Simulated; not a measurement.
# Re4Se4, PBE +U: a self-consistent calculation at fixed positions

Program: an electronic-structure code (development build), plane waves with its own PAW datasets. The cell is a known structure type with other elements put in, at an estimated volume. It was generated, and needn't be a real material.

## Input

Lengths are in Å, energies in eV and positions fractional. Keys for the starting density, mixing and convergence are left out.

```yaml
crystal:
  lattice:
    - [1.86838996, 3.23614421, 0.0]
    - [-1.86838996, 3.23614421, 0.0]
    - [0.0, 0.0, 15.62066383]
  atoms:
    - { symbol: Re, position: [0.33333, 0.33334, 0.157] }
    - { symbol: Re, position: [0.66666, 0.66667, 0.657] }
    - { symbol: Re, position: [0.33333, 0.33334, 0.343] }
    - { symbol: Re, position: [0.66667, 0.66667, 0.843] }
    - { symbol: Se, position: [0.33333, 0.33334, 0.602] }
    - { symbol: Se, position: [0.66666, 0.66667, 0.102] }
    - { symbol: Se, position: [0.33333, 0.33334, 0.898] }
    - { symbol: Se, position: [0.66667, 0.66667, 0.398] }
kpoints:
  mp_grid: { grid: [6, 6, 2], shift: [0.0, 0.0, 0.5] }
magnetization:
  spin_polarized: true
scf:
  occupations: { method: fermi_dirac }
hamiltonian:
  pseudopotentials: { kind: paw }
  xc: pbe
  hubbard:
    projectors: all-electron-ortho-atomic
    sites:
      - { species: Re, l: d, u_eff: 2.09 }
      - { species: Se, l: p, u_eff: 0.0 }
    v: [{ species: [Re, Se], l: [d, p], v: 0.97, r_cut: 2.787 }]
total_charge: -2
basis:
  ecutwfc: 420
```

## Result

- Free energy: -65311.7859 eV per cell, -8163.9732 eV per atom (its zero depends on the PAW datasets)
- Energy extrapolated to zero smearing: -65311.7305 eV per cell
- Valence electrons: 126
- k-points at the start of the run: 7
- Spin: collinear, with every site's spin moment under 0.01 μB

Electrons near each atom are the smooth valence density's integral over a sphere (radii in Å: Re 1.40, Se 1.40). The spheres may overlap, only waves up to 11 Å⁻¹ are summed, and the values aren't ionic charges.

| Atom | Electrons |
|---|---|
| Re 1 | 13.99 |
| Re 2 | 13.99 |
| Re 3 | 13.99 |
| Re 4 | 13.99 |
| Se 5 | 15.74 |
| Se 6 | 15.74 |
| Se 7 | 15.74 |
| Se 8 | 15.74 |

Long-wave Fourier components of the smooth valence density, as its integral over the cell times exp(-iG·r), in electrons:

| h k l | d, Å | Re | Im |
|---|---|---|---|
| 0 0 2 | 7.810 | -4.38 | 0.00 |
| 0 0 4 | 3.905 | -70.8 | 0.00 |
| 1 1 0 | 3.236 | -40.7 | 0.00 |
| 0 1 0 | 3.236 | -40.7 | 0.00 |
| 1 0 0 | 3.236 | -40.7 | 0.00 |
| 1 1 1 | 3.169 | 2.06 | 0.00 |
| 1 1 -1 | 3.169 | -2.06 | 0.00 |
| 0 1 1 | 3.169 | -2.06 | 0.00 |
| 0 1 -1 | 3.169 | 2.06 | 0.00 |
| 1 0 1 | 3.169 | -2.06 | 0.00 |
| 1 0 -1 | 3.169 | 2.06 | 0.00 |
| 1 1 2 | 2.990 | 0.31 | 0.00 |
| 1 1 -2 | 2.990 | 0.31 | 0.00 |
| 0 1 2 | 2.990 | 0.31 | 0.00 |

This state isn't known to be the ground state.
